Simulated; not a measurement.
# Hg2P2O8Li2S, PBE: a self-consistent calculation at fixed positions

Program: an electronic-structure code (development build), plane waves with its own PAW datasets. The cell is a crystal's, with a point defect. It was generated, and needn't be a real material.

## Input

Lengths are in Å, energies in eV and positions fractional. Keys for the starting density, mixing and convergence are left out.

```yaml
crystal:
  lattice:
    - [4.674775, -0.006109, -0.025955]
    - [-0.006109, 4.659601, 0.025956]
    - [-0.045481, 0.045483, 8.180923]
  atoms:
    - { symbol: Hg, position: [0.500389, 0.000831, 0.155695] }
    - { symbol: Hg, position: [0.988814, 0.507351, 0.837756] }
    - { symbol: P, position: [0.003681, 0.496972, 0.259801] }
    - { symbol: P, position: [0.497652, 0.008487, 0.737329] }
    - { symbol: O, position: [0.189636, 0.321437, 0.14086] }
    - { symbol: O, position: [0.308904, 0.819848, 0.857936] }
    - { symbol: O, position: [0.817333, 0.681462, 0.13059] }
    - { symbol: O, position: [0.683987, 0.188616, 0.858016] }
    - { symbol: O, position: [0.20489, 0.692143, 0.366564] }
    - { symbol: O, position: [0.691156, 0.802357, 0.627582] }
    - { symbol: O, position: [0.808506, 0.295548, 0.371343] }
    - { symbol: O, position: [0.307369, 0.189754, 0.628303] }
    - { symbol: Li, position: [0.497215, 0.492989, 0.502525] }
    - { symbol: Li, position: [0.993856, 0.004815, 0.506766] }
    - { symbol: S, position: [0.9674, 0.926744, 0.011162] }
kpoints:
  mp_grid: { grid: [4, 4, 3], shift: [0.0, 0.0, 0.0] }
magnetization:
  spin_polarized: false
scf:
  occupations: { method: fermi_dirac, width: 0.1025 }
hamiltonian:
  pseudopotentials: { kind: paw }
  xc: pbe
basis:
  ecutwfc: 420
```

## Result

- Free energy: -34986.7108 eV per cell, -2332.4474 eV per atom (its zero depends on the PAW datasets)
- Energy extrapolated to zero smearing: -34986.6900 eV per cell
- Valence electrons: 110
- k-points at the start of the run: 26
- Spin: not polarised

Electrons near each atom are the smooth valence density's integral over a sphere (radii in Å: Hg 1.40, P 1.39, O 0.95, Li 1.40, S 1.32). The spheres may overlap, only waves up to 11 Å⁻¹ are summed, and the values aren't ionic charges.

| Atom | Electrons |
|---|---|
| Hg 1 | 18.67 |
| Hg 2 | 18.72 |
| P 3 | 8.97 |
| P 4 | 9.30 |
| O 5 | 5.90 |
| O 6 | 5.89 |
| O 7 | 6.03 |
| O 8 | 5.90 |
| O 9 | 5.83 |
| O 10 | 5.82 |
| O 11 | 5.81 |
| O 12 | 5.93 |
| Li 13 | 3.44 |
| Li 14 | 3.45 |
| S 15 | 6.06 |

Long-wave Fourier components of the smooth valence density, as its integral over the cell times exp(-iG·r), in electrons:

| h k l | d, Å | Re | Im |
|---|---|---|---|
| 0 0 1 | 8.180 | 18.3 | 0.37 |
| 1 0 0 | 4.675 | 3.61 | 1.51 |
| 0 1 0 | 4.659 | 3.82 | 2.02 |
| 0 0 2 | 4.090 | -14.3 | -1.56 |
| 1 0 -1 | 4.078 | 4.96 | -7.61 |
| 0 1 1 | 4.068 | 2.55 | -6.65 |
| 1 0 1 | 4.039 | 2.21 | 10.3 |
| 0 1 -1 | 4.029 | 4.01 | 11.4 |
| 1 -1 0 | 3.304 | -29.2 | -2.11 |
| 1 1 0 | 3.296 | -29.0 | 1.84 |
| 1 0 -2 | 3.095 | 2.52 | -21.4 |
| 0 1 2 | 3.091 | 2.96 | -21.7 |
| 1 -1 -1 | 3.081 | -17.7 | -2.34 |
| 1 0 2 | 3.061 | 1.10 | 23.5 |

This state isn't known to be the ground state.
